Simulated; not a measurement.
# P2Tl2O8, a composed functional: a self-consistent calculation at fixed positions

Program: an electronic-structure code (development build), plane waves with its own PAW datasets. The cell matches entry 2310637 of the Crystallography Open Database, at 0.983 times its volume per atom.

## Input

Lengths are in Å, energies in eV and positions fractional. Keys for the starting density, mixing and convergence are left out.

```yaml
crystal:
  lattice:
    - [2.682116, 3.98216, 0.0]
    - [2.682116, -3.98216, 0.0]
    - [0.0, 0.0, -7.030674]
  atoms:
    - { symbol: P, position: [0.358, 0.642, 0.75] }
    - { symbol: P, position: [0.642, 0.358, 0.25] }
    - { symbol: Tl, position: [0.0, 0.0, 0.0] }
    - { symbol: Tl, position: [0.0, 0.0, 0.5] }
    - { symbol: O, position: [0.706, 0.766, 0.75] }
    - { symbol: O, position: [0.294, 0.234, 0.25] }
    - { symbol: O, position: [0.766, 0.706, 0.25] }
    - { symbol: O, position: [0.234, 0.294, 0.75] }
    - { symbol: O, position: [0.246, 0.754, 0.93] }
    - { symbol: O, position: [0.754, 0.246, 0.43] }
    - { symbol: O, position: [0.754, 0.246, 0.07] }
    - { symbol: O, position: [0.246, 0.754, 0.57] }
kpoints:
  mp_grid: { grid: [4, 4, 3], shift: [0.5, 0.5, 0.5] }
magnetization:
  spin_polarized: false
scf:
  occupations: { method: methfessel_paxton, width: 0.0451 }
  lower_state_search: "off"
hamiltonian:
  pseudopotentials: { kind: paw }
  xc:
    exchange: { pbe: { weight: 1.0, kappa: 0.804, mu: 0.1632 } }
    correlation: pbe
basis:
  ecutwfc: 420
```

## Result

- Free energy: -28690.5995 eV per cell, -2390.8833 eV per atom (its zero depends on the PAW datasets)
- Energy extrapolated to zero smearing: -28690.5995 eV per cell
- Valence electrons: 84
- k-points at the start of the run: 12
- Spin: not polarised

Electrons near each atom are the smooth valence density's integral over a sphere (radii in Å: P 1.39, Tl 1.40, O 0.95). The spheres may overlap, only waves up to 11 Å⁻¹ are summed, and the values aren't ionic charges.

| Atom | Electrons |
|---|---|
| P 1 | 9.56 |
| P 2 | 9.56 |
| Tl 3 | 11.48 |
| Tl 4 | 11.48 |
| O 5 | 5.89 |
| O 6 | 5.89 |
| O 7 | 5.89 |
| O 8 | 5.89 |
| O 9 | 5.91 |
| O 10 | 5.91 |
| O 11 | 5.91 |
| O 12 | 5.91 |

Long-wave Fourier components of the smooth valence density, as its integral over the cell times exp(-iG·r), in electrons:

| h k l | d, Å | Re | Im |
|---|---|---|---|
| 0 1 0 | 4.449 | 13.7 | 0.00 |
| 1 0 0 | 4.449 | 13.7 | 0.00 |
| 1 -1 0 | 3.982 | 14.6 | 0.00 |
| 0 1 1 | 3.760 | -12.4 | 0.00 |
| 0 1 -1 | 3.760 | 12.4 | 0.00 |
| 1 0 1 | 3.760 | 12.4 | 0.00 |
| 1 0 -1 | 3.760 | -12.4 | 0.00 |
| 0 0 2 | 3.515 | 4.61 | 0.00 |
| 1 -1 1 | 3.465 | -10.5 | 0.00 |
| 1 -1 -1 | 3.465 | 10.5 | 0.00 |
| 0 1 2 | 2.758 | 15.9 | 0.00 |
| 0 1 -2 | 2.758 | 15.9 | 0.00 |
| 1 0 2 | 2.758 | 15.9 | 0.00 |
| 1 0 -2 | 2.758 | 15.9 | 0.00 |

This state isn't known to be the ground state.
